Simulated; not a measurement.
# Ni4La2Au2, r2SCAN: a self-consistent calculation at fixed positions

Program: an electronic-structure code (development build), plane waves with its own PAW datasets. The cell is disordered. It was generated, and needn't be a real material.

## Input

Lengths are in Å, energies in eV and positions fractional. Keys for the starting density, mixing and convergence are left out.

```yaml
crystal:
  lattice:
    - [4.001777, -1.097279, -0.598127]
    - [0.873103, 5.241046, 0.742601]
    - [0.642334, -1.059182, 6.288953]
  atoms:
    - { symbol: Ni, position: [0.984233, 0.856853, 0.163883] }
    - { symbol: Ni, position: [0.710172, 0.133315, 0.984026] }
    - { symbol: La, position: [0.086801, 0.523814, 0.481825] }
    - { symbol: La, position: [0.514551, 0.064015, 0.396738] }
    - { symbol: Ni, position: [0.898313, 0.562324, 0.897788] }
    - { symbol: Ni, position: [0.234192, 0.278353, 0.002981] }
    - { symbol: Au, position: [0.984366, 0.973537, 0.700009] }
    - { symbol: Au, position: [0.428377, 0.764713, 0.836107] }
kpoints:
  mp_grid: { grid: [4, 4, 3], shift: [0.0, 0.5, 0.5] }
magnetization:
  spin_polarized: false
scf:
  occupations: { method: gaussian, width: 0.0169 }
  lower_state_search: "off"
hamiltonian:
  pseudopotentials: { kind: paw }
  xc: r2scan
basis:
  ecutwfc: 500
```

## Result

- Free energy: -62234.8155 eV per cell, -7779.3519 eV per atom (its zero depends on the PAW datasets)
- Energy extrapolated to zero smearing: -62234.8150 eV per cell
- Valence electrons: 132
- k-points at the start of the run: 24
- Spin: not polarised

Electrons near each atom are the smooth valence density's integral over a sphere (radii in Å: Ni 1.38, La 1.40, Au 1.40). The spheres may overlap, only waves up to 11 Å⁻¹ are summed, and the values aren't ionic charges.

| Atom | Electrons |
|---|---|
| Ni 1 | 17.77 |
| Ni 2 | 18.22 |
| La 3 | 8.38 |
| La 4 | 8.45 |
| Ni 5 | 18.07 |
| Ni 6 | 17.79 |
| Au 7 | 18.39 |
| Au 8 | 18.33 |

Long-wave Fourier components of the smooth valence density, as its integral over the cell times exp(-iG·r), in electrons:

| h k l | d, Å | Re | Im |
|---|---|---|---|
| 0 0 1 | 6.410 | 44.0 | 21.5 |
| 0 1 0 | 5.326 | 20.0 | 7.70 |
| 1 0 0 | 4.162 | 26.1 | 2.76 |
| 0 1 -1 | 4.115 | 7.03 | -4.31 |
| 0 1 1 | 4.077 | -9.58 | -11.7 |
| 1 0 -1 | 3.494 | 6.08 | 7.12 |
| 1 -1 0 | 3.489 | 0.73 | -1.42 |
| 1 0 1 | 3.487 | 2.17 | 5.11 |
| 0 0 2 | 3.205 | 14.7 | 12.0 |
| 1 1 0 | 3.103 | -3.12 | 17.4 |
| 1 -1 1 | 3.070 | -10.2 | -4.62 |
| 1 -1 -1 | 3.059 | 10.9 | 5.76 |
| 1 1 -1 | 2.801 | -26.3 | 2.56 |
| 1 1 1 | 2.785 | 9.04 | 7.98 |

This state isn't known to be the ground state.
